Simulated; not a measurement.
# Rh4Sr2, a composed functional: a self-consistent calculation at fixed positions

Program: an electronic-structure code (development build), plane waves with its own PAW datasets. The cell matches entry 1523824 of the Crystallography Open Database, at 0.993 times its volume per atom.

## Input

Lengths are in Å, energies in eV and positions fractional. Keys for the starting density, mixing and convergence are left out.

```yaml
crystal:
  lattice:
    - [0.0, 3.83837891, 3.83837891]
    - [3.83837891, 0.0, 3.83837891]
    - [3.83837891, 3.83837891, 0.0]
  atoms:
    - { symbol: Rh, position: [0.625, 0.625, 0.625] }
    - { symbol: Rh, position: [0.125, 0.625, 0.625] }
    - { symbol: Rh, position: [0.625, 0.625, 0.125] }
    - { symbol: Rh, position: [0.625, 0.125, 0.625] }
    - { symbol: Sr, position: [0.0, 0.0, 0.0] }
    - { symbol: Sr, position: [0.25, 0.25, 0.25] }
kpoints:
  mp_grid: { grid: [4, 4, 4], shift: [0.0, 0.0, 0.0] }
magnetization:
  spin_polarized: false
scf:
  occupations: { method: fermi_dirac }
  lower_state_search: "off"
hamiltonian:
  pseudopotentials: { kind: paw }
  xc: { exchange: r2scan, correlation: pbesol }
basis:
  ecutwfc: 500
```

## Result

- Free energy: -32818.0895 eV per cell, -5469.6816 eV per atom (its zero depends on the PAW datasets)
- Energy extrapolated to zero smearing: -32817.9970 eV per cell
- Valence electrons: 88
- k-points at the start of the run: 8
- Spin: not polarised

Electrons near each atom are the smooth valence density's integral over a sphere (radii in Å: Rh 1.40, Sr 1.40). The spheres may overlap, only waves up to 11 Å⁻¹ are summed, and the values aren't ionic charges.

| Atom | Electrons |
|---|---|
| Rh 1 | 16.33 |
| Rh 2 | 16.33 |
| Rh 3 | 16.33 |
| Rh 4 | 16.33 |
| Sr 5 | 8.21 |
| Sr 6 | 8.21 |

Long-wave Fourier components of the smooth valence density, as its integral over the cell times exp(-iG·r), in electrons:

| h k l | d, Å | Re | Im |
|---|---|---|---|
| 0 0 1 | 4.432 | -12.6 | 12.6 |
| 0 1 0 | 4.432 | -12.6 | 12.6 |
| 1 0 0 | 4.432 | -12.6 | 12.6 |
| 1 1 1 | 4.432 | -12.6 | -12.6 |
| 0 1 -1 | 2.714 | 7.94 | 0.00 |
| 1 0 -1 | 2.714 | 7.94 | 0.00 |
| 1 1 2 | 2.714 | 7.94 | 0.00 |
| 1 2 1 | 2.714 | 7.94 | 0.00 |
| 1 -1 0 | 2.714 | 7.94 | 0.00 |
| 2 1 1 | 2.714 | 7.94 | 0.00 |
| 0 1 2 | 2.315 | 14.8 | 14.8 |
| 0 2 1 | 2.315 | 14.8 | 14.8 |
| 1 0 2 | 2.315 | 14.8 | 14.8 |
| 1 1 -1 | 2.315 | 14.8 | -14.8 |

This state isn't known to be the ground state.
